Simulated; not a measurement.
# Pr2O6H6, PBE: a self-consistent calculation at fixed positions

Program: an electronic-structure code (development build), plane waves with its own PAW datasets. The cell is a known structure type with other elements put in, then strained and with its atoms displaced. It was generated, and needn't be a real material.

## Input

Lengths are in Å, energies in eV and positions fractional. Keys for the starting density, mixing and convergence are left out.

```yaml
crystal:
  lattice:
    - [3.20477, 5.551872, 0.000685]
    - [-3.204985, 5.551996, -0.000143]
    - [0.000474, 0.000179, 3.6684]
  atoms:
    - { symbol: Pr, position: [0.673704, 0.670033, 0.259603] }
    - { symbol: Pr, position: [0.33928, 0.334503, 0.762781] }
    - { symbol: O, position: [0.603721, 0.08694, 0.249134] }
    - { symbol: O, position: [0.928684, 0.680371, 0.743491] }
    - { symbol: O, position: [0.319511, 0.600363, 0.241469] }
    - { symbol: O, position: [0.388258, 0.917648, 0.762168] }
    - { symbol: O, position: [0.088937, 0.307644, 0.258771] }
    - { symbol: O, position: [0.682606, 0.394799, 0.753817] }
    - { symbol: H, position: [0.75861, 0.071244, 0.261773] }
    - { symbol: H, position: [0.917335, 0.836797, 0.765779] }
    - { symbol: H, position: [0.160839, 0.751934, 0.244318] }
    - { symbol: H, position: [0.240949, 0.920731, 0.744339] }
    - { symbol: H, position: [0.079136, 0.166466, 0.2542] }
    - { symbol: H, position: [0.842203, 0.237418, 0.750869] }
kpoints:
  mp_grid: { grid: [3, 3, 5], shift: [0.0, 0.0, 0.0] }
magnetization:
  spin_polarized: false
scf:
  occupations: { method: fermi_dirac }
  lower_state_search: "off"
hamiltonian:
  pseudopotentials: { kind: paw }
  xc: pbe
basis:
  ecutwfc: 420
```

## Result

- Free energy: -17378.3782 eV per cell, -1241.3127 eV per atom (its zero depends on the PAW datasets)
- Energy extrapolated to zero smearing: -17377.8988 eV per cell
- Valence electrons: 68
- k-points at the start of the run: 23
- Spin: not polarised

Electrons near each atom are the smooth valence density's integral over a sphere (radii in Å: Pr 1.40, O 0.95, H 0.66). The spheres may overlap, only waves up to 11 Å⁻¹ are summed, and the values aren't ionic charges.

| Atom | Electrons |
|---|---|
| Pr 1 | 10.36 |
| Pr 2 | 10.40 |
| O 3 | 5.88 |
| O 4 | 5.86 |
| O 5 | 5.83 |
| O 6 | 5.88 |
| O 7 | 5.88 |
| O 8 | 5.81 |
| H 9 | 1.12 |
| H 10 | 1.06 |
| H 11 | 1.00 |
| H 12 | 1.15 |
| H 13 | 1.15 |
| H 14 | 0.95 |

Long-wave Fourier components of the smooth valence density, as the integral over the cell of the density times exp(-iG·r), in electrons:

| h k l | d, Å | Re | Im |
|---|---|---|---|
| 1 1 0 | 5.552 | -10.7 | 0.76 |
| 0 1 0 | 5.551 | -11.1 | -0.29 |
| 1 0 0 | 5.551 | -11.1 | -0.37 |
| 0 0 1 | 3.668 | 0.46 | -0.03 |
| 1 2 0 | 3.205 | 1.37 | -1.11 |
| 2 1 0 | 3.205 | 0.02 | -0.62 |
| 1 -1 0 | 3.205 | 1.33 | -0.66 |
| 1 0 1 | 3.061 | 1.80 | -0.94 |
| 0 1 -1 | 3.061 | -2.00 | -0.04 |
| 1 1 1 | 3.061 | -1.76 | 1.38 |
| 1 1 -1 | 3.061 | 2.78 | -0.29 |
| 0 1 1 | 3.060 | 2.21 | -0.59 |
| 1 0 -1 | 3.060 | -3.52 | -1.03 |
| 2 2 0 | 2.776 | -5.65 | 0.44 |

This state isn't known to be the ground state. Spin polarisation was switched off, and a magnetic state may lie much lower.
